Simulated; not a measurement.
# TlTm, r2SCAN: a self-consistent calculation at fixed positions

Program: an electronic-structure code (development build), plane waves with its own PAW datasets. The cell matches entry 2310451 of the Crystallography Open Database, at 1.018 times its volume per atom.

## Input

Lengths are in Å, energies in eV and positions fractional. Keys for the starting density, mixing and convergence are left out.

```yaml
crystal:
  lattice:
    - [3.69173977, 0.0, 0.0]
    - [0.0, 3.69173977, 0.0]
    - [0.0, 0.0, 3.69173977]
  atoms:
    - { symbol: Tl, position: [0.0, 0.0, 0.0] }
    - { symbol: Tm, position: [0.5, 0.5, 0.5] }
kpoints:
  mp_grid: { grid: [5, 5, 5], shift: [0.0, 0.0, 0.0] }
magnetization:
  spin_polarized: false
scf:
  occupations: { method: fermi_dirac, width: 0.0151 }
hamiltonian:
  pseudopotentials: { kind: paw }
  xc: r2scan
basis:
  ecutwfc: 500
```

## Result

- Free energy: -24381.3118 eV per cell, -12190.6559 eV per atom (its zero depends on the PAW datasets)
- Energy extrapolated to zero smearing: -24381.3029 eV per cell
- Valence electrons: 36
- k-points at the start of the run: 63 (the crystal's symmetry wasn't imposed)
- Spin: not polarised

Electrons near each atom are the smooth valence density's integral over a sphere (radii in Å: Tl 1.40, Tm 1.40). The spheres may overlap, only waves up to 11 Å⁻¹ are summed, and the values aren't ionic charges.

| Atom | Electrons |
|---|---|
| Tl 1 | 11.44 |
| Tm 2 | 20.92 |

Long-wave Fourier components of the smooth valence density, as its integral over the cell times exp(-iG·r), in electrons:

| h k l | d, Å | Re | Im |
|---|---|---|---|
| 0 0 1 | 3.692 | -9.07 | 0.00 |
| 0 1 0 | 3.692 | -9.07 | 0.00 |
| 1 0 0 | 3.692 | -9.07 | 0.00 |
| 0 1 1 | 2.611 | 20.3 | 0.00 |
| 0 1 -1 | 2.611 | 20.3 | 0.00 |
| 1 0 1 | 2.611 | 20.3 | 0.00 |
| 1 0 -1 | 2.611 | 20.3 | 0.00 |
| 1 1 0 | 2.611 | 20.3 | 0.00 |
| 1 -1 0 | 2.611 | 20.3 | 0.00 |
| 1 1 1 | 2.131 | -8.30 | 0.00 |
| 1 1 -1 | 2.131 | -8.30 | 0.00 |
| 1 -1 1 | 2.131 | -8.30 | 0.00 |
| 1 -1 -1 | 2.131 | -8.30 | 0.00 |
| 0 0 2 | 1.846 | 14.0 | 0.00 |

This state isn't known to be the ground state.
